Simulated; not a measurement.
# TmRh3B, PBE +U: a self-consistent calculation at fixed positions

Program: an electronic-structure code (development build), plane waves with its own PAW datasets. The cell is a known structure type with other elements put in, then strained and with its atoms displaced. It was generated, and needn't be a real material.

## Input

Lengths are in Å, energies in eV and positions fractional. Keys for the starting density, mixing and convergence are left out.

```yaml
crystal:
  lattice:
    - [3.955207, -0.012062, -0.072311]
    - [-0.012062, 3.960501, 0.036749]
    - [-0.072311, 0.036749, 3.970027]
  atoms:
    - { symbol: Tm, position: [0.002268, 0.998794, 0.999084] }
    - { symbol: Rh, position: [0.002733, 0.511198, 0.499017] }
    - { symbol: Rh, position: [0.497242, 0.996116, 0.505497] }
    - { symbol: Rh, position: [0.495925, 0.518188, 0.986583] }
    - { symbol: B, position: [0.495157, 0.503025, 0.494821] }
kpoints:
  mp_grid: { grid: [5, 5, 5], shift: [0.5, 0.0, 0.5] }
magnetization:
  spin_polarized: true
scf:
  occupations: { method: fermi_dirac }
hamiltonian:
  pseudopotentials: { kind: paw }
  xc: pbe
  hubbard:
    projectors: all-electron-ortho-atomic
    sites: [{ species: Tm, l: f, u_eff: 2.01 }]
basis:
  ecutwfc: 420
```

## Result

- Free energy: -32277.6024 eV per cell, -6455.5205 eV per atom (its zero depends on the PAW datasets)
- Energy extrapolated to zero smearing: -32277.5405 eV per cell
- Valence electrons: 77
- k-points at the start of the run: 63
- Spin: collinear
- Total spin moment of the cell: about 1.9 μB

Electrons near each atom are the smooth valence density's integral over a sphere (radii in Å: Tm 1.40, Rh 1.40, B 1.15). The spheres may overlap, only waves up to 11 Å⁻¹ are summed, and the values aren't ionic charges. The spin moments are the program's own, from other spheres that don't overlap.

| Atom | Electrons | Spin moment, μB |
|---|---|---|
| Tm 1 | 21.20 | 1.78 |
| Rh 2 | 16.90 | 0.02 |
| Rh 3 | 16.90 | 0.02 |
| Rh 4 | 16.89 | 0.02 |
| B 5 | 4.14 | 0.00 |

Eigenvalues of the Hubbard occupation matrices (spin up; spin down):

- Tm 1 4f: 1.00 1.00 1.00 1.00 1.00 1.00 1.00; 0.04 0.20 1.00 1.00 1.00 1.00 1.00

Long-wave Fourier components of the smooth valence density, as its integral over the cell times exp(-iG·r), in electrons:

| h k l | d, Å | Re | Im |
|---|---|---|---|
| 0 0 1 | 3.967 | 3.18 | 1.50 |
| 0 1 0 | 3.960 | 3.33 | 2.88 |
| 1 0 0 | 3.953 | 3.23 | -1.10 |
| 1 0 -1 | 2.853 | 6.21 | 1.08 |
| 0 1 1 | 2.829 | 6.17 | -0.03 |
| 1 -1 0 | 2.806 | 6.08 | 0.68 |
| 1 1 0 | 2.790 | 6.16 | -0.51 |
| 0 1 -1 | 2.777 | 6.33 | 0.59 |
| 1 0 1 | 2.751 | 6.17 | -1.20 |
| 1 -1 -1 | 2.334 | 37.0 | 0.67 |
| 1 1 -1 | 2.296 | 36.2 | -1.68 |
| 1 1 1 | 2.269 | 35.9 | -0.66 |
| 1 -1 1 | 2.250 | 35.4 | 1.62 |
| 0 0 2 | 1.984 | 31.5 | 0.91 |

This state isn't known to be the ground state. An open f shell has many self-consistent states, and a run often ends in a higher one.
